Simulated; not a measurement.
# P2Ga4Se4, PBEsol: a self-consistent calculation at fixed positions

Program: an electronic-structure code (development build), plane waves with its own PAW datasets. The cell is disordered. It was generated, and needn't be a real material.

## Input

Lengths are in Å, energies in eV and positions fractional. Keys for the starting density, mixing and convergence are left out.

```yaml
crystal:
  lattice:
    - [5.601062, 1.676869, 1.910242]
    - [0.379694, 6.833851, -0.457638]
    - [0.343678, -1.005483, 7.260477]
  atoms:
    - { symbol: P, position: [0.685507, 0.803609, 0.528145] }
    - { symbol: P, position: [0.962895, 0.15083, 0.485304] }
    - { symbol: Ga, position: [0.40323, 0.868778, 0.132209] }
    - { symbol: Ga, position: [0.671568, 0.136446, 0.884745] }
    - { symbol: Ga, position: [0.871008, 0.503597, 0.833541] }
    - { symbol: Ga, position: [0.426032, 0.349477, 0.618241] }
    - { symbol: Se, position: [0.199711, 0.086941, 0.862906] }
    - { symbol: Se, position: [0.197447, 0.508284, 0.205844] }
    - { symbol: Se, position: [0.8801, 0.909946, 0.149013] }
    - { symbol: Se, position: [0.738546, 0.409067, 0.235028] }
kpoints:
  mp_grid: { grid: [4, 3, 3], shift: [0.5, 0.0, 0.0] }
magnetization:
  spin_polarized: false
scf:
  occupations: { method: fermi_dirac, width: 0.1439 }
  lower_state_search: "off"
hamiltonian:
  pseudopotentials: { kind: paw }
  xc: pbesol
basis:
  ecutwfc: 420
```

## Result

- Free energy: -38144.6838 eV per cell, -3814.4684 eV per atom (its zero depends on the PAW datasets)
- Energy extrapolated to zero smearing: -38144.4458 eV per cell
- Valence electrons: 126
- k-points at the start of the run: 18
- Spin: not polarised

Electrons near each atom are the smooth valence density's integral over a sphere (radii in Å: P 1.39, Ga 1.40, Se 1.40). The spheres may overlap, only waves up to 11 Å⁻¹ are summed, and the values aren't ionic charges.

| Atom | Electrons |
|---|---|
| P 1 | 3.81 |
| P 2 | 3.92 |
| Ga 3 | 11.58 |
| Ga 4 | 11.63 |
| Ga 5 | 11.60 |
| Ga 6 | 11.55 |
| Se 7 | 14.74 |
| Se 8 | 14.62 |
| Se 9 | 14.68 |
| Se 10 | 14.69 |

Long-wave Fourier components of the smooth valence density, as its integral over the cell times exp(-iG·r), in electrons:

| h k l | d, Å | Re | Im |
|---|---|---|---|
| 0 0 1 | 6.592 | 29.5 | -11.6 |
| 0 1 0 | 6.186 | -1.41 | -15.7 |
| 0 1 -1 | 5.487 | -5.15 | -4.94 |
| 1 0 0 | 5.378 | 3.25 | 7.62 |
| 1 0 1 | 5.340 | 12.3 | -3.98 |
| 1 1 0 | 5.184 | 0.29 | 2.11 |
| 1 1 1 | 4.318 | 3.66 | -18.9 |
| 0 1 1 | 3.921 | 34.9 | 13.1 |
| 1 1 -1 | 3.869 | -8.89 | 3.92 |
| 1 -1 1 | 3.813 | 2.66 | 5.82 |
| 1 0 -1 | 3.533 | 5.24 | 6.88 |
| 1 0 2 | 3.501 | -16.8 | 9.40 |
| 1 -1 0 | 3.446 | -3.97 | -8.76 |
| 0 1 -2 | 3.404 | 3.00 | -2.76 |

This state isn't known to be the ground state.
